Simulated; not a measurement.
# Cu8Te12Hf4, PBE: a self-consistent calculation at fixed positions

Program: an electronic-structure code (development build), plane waves with its own PAW datasets. The cell is a slab in vacuum. It was generated, and needn't be a real material.

## Input

Lengths are in Å, energies in eV and positions fractional. Keys for the starting density, mixing and convergence are left out.

```yaml
crystal:
  lattice:
    - [11.817859, 0.0, 0.0]
    - [0.637423, 3.854399, 0.0]
    - [0.0, 0.0, 23.027027]
  atoms:
    - { symbol: Cu, position: [0.265452, 0.828249, 0.158814] }
    - { symbol: Cu, position: [0.611699, 0.630053, 0.433593] }
    - { symbol: Cu, position: [0.043182, 0.961802, 0.121822] }
    - { symbol: Cu, position: [0.3853, 0.717383, 0.394866] }
    - { symbol: Te, position: [0.405368, 0.265673, 0.196895] }
    - { symbol: Te, position: [0.71418, 0.075034, 0.474661] }
    - { symbol: Te, position: [0.926713, 0.546718, 0.082508] }
    - { symbol: Te, position: [0.257606, 0.308137, 0.362762] }
    - { symbol: Te, position: [0.756813, 0.10534, 0.21754] }
    - { symbol: Te, position: [0.075185, 0.899224, 0.497576] }
    - { symbol: Te, position: [0.565399, 0.701635, 0.064611] }
    - { symbol: Te, position: [0.89122, 0.493651, 0.335475] }
    - { symbol: Cu, position: [0.584422, 0.192739, 0.142905] }
    - { symbol: Cu, position: [0.910173, 0.992205, 0.416977] }
    - { symbol: Cu, position: [0.737485, 0.6413, 0.136726] }
    - { symbol: Cu, position: [0.061569, 0.409111, 0.413685] }
    - { symbol: Te, position: [0.204088, 0.914012, 0.044879] }
    - { symbol: Te, position: [0.540967, 0.714738, 0.3209] }
    - { symbol: Te, position: [0.113036, 0.860256, 0.241505] }
    - { symbol: Te, position: [0.428827, 0.726643, 0.510598] }
    - { symbol: Hf, position: [0.374985, 0.308194, 0.070471] }
    - { symbol: Hf, position: [0.709992, 0.114855, 0.350091] }
    - { symbol: Hf, position: [0.948426, 0.486445, 0.205282] }
    - { symbol: Hf, position: [0.282748, 0.302609, 0.47938] }
kpoints:
  mp_grid: { grid: [2, 5, 1], shift: [0.0, 0.0, 0.0] }
magnetization:
  spin_polarized: false
scf:
  occupations: { method: fermi_dirac }
  lower_state_search: "off"
hamiltonian:
  pseudopotentials: { kind: paw }
  xc: pbe
basis:
  ecutwfc: 420
```

## Result

- Free energy: -199654.8995 eV per cell, -8318.9541 eV per atom (its zero depends on the PAW datasets)
- Energy extrapolated to zero smearing: -199654.8344 eV per cell
- Valence electrons: 448
- k-points at the start of the run: 6
- Spin: not polarised

Electrons near each atom are the smooth valence density's integral over a sphere (radii in Å: Cu 1.40, Te 1.40, Hf 1.40). The spheres may overlap, only waves up to 11 Å⁻¹ are summed, and the values aren't ionic charges.

| Atom | Electrons |
|---|---|
| Cu 1 | 18.50 |
| Cu 2 | 18.69 |
| Cu 3 | 18.66 |
| Cu 4 | 18.70 |
| Te 5 | 14.17 |
| Te 6 | 14.25 |
| Te 7 | 14.25 |
| Te 8 | 14.27 |
| Te 9 | 14.24 |
| Te 10 | 14.12 |
| Te 11 | 14.24 |
| Te 12 | 14.26 |
| Cu 13 | 18.72 |
| Cu 14 | 18.56 |
| Cu 15 | 18.63 |
| Cu 16 | 18.56 |
| Te 17 | 14.23 |
| Te 18 | 14.24 |
| Te 19 | 14.19 |
| Te 20 | 14.30 |
| Hf 21 | 23.84 |
| Hf 22 | 23.94 |
| Hf 23 | 23.91 |
| Hf 24 | 24.00 |

Long-wave Fourier components of the smooth valence density, as the integral over the cell of the density times exp(-iG·r), in electrons:

| h k l | d, Å | Re | Im |
|---|---|---|---|
| 0 0 1 | 23.027 | -46.8 | -263 |
| 1 0 0 | 11.659 | -5.55 | -8.27 |
| 0 0 2 | 11.514 | 48.2 | -16.2 |
| 1 0 1 | 10.402 | 19.0 | -12.6 |
| 1 0 -1 | 10.402 | -18.9 | 4.72 |
| 1 0 2 | 8.192 | -44.8 | -43.1 |
| 1 0 -2 | 8.192 | -6.90 | -45.4 |
| 0 0 3 | 7.676 | -79.4 | -142 |
| 1 0 3 | 6.411 | -20.6 | 35.1 |
| 1 0 -3 | 6.411 | -0.58 | -3.46 |
| 2 0 0 | 5.830 | -3.53 | 10.0 |
| 0 0 4 | 5.757 | -52.0 | 41.1 |
| 2 0 1 | 5.651 | 19.5 | 3.48 |
| 2 0 -1 | 5.651 | 6.31 | 2.29 |

This state isn't known to be the ground state.
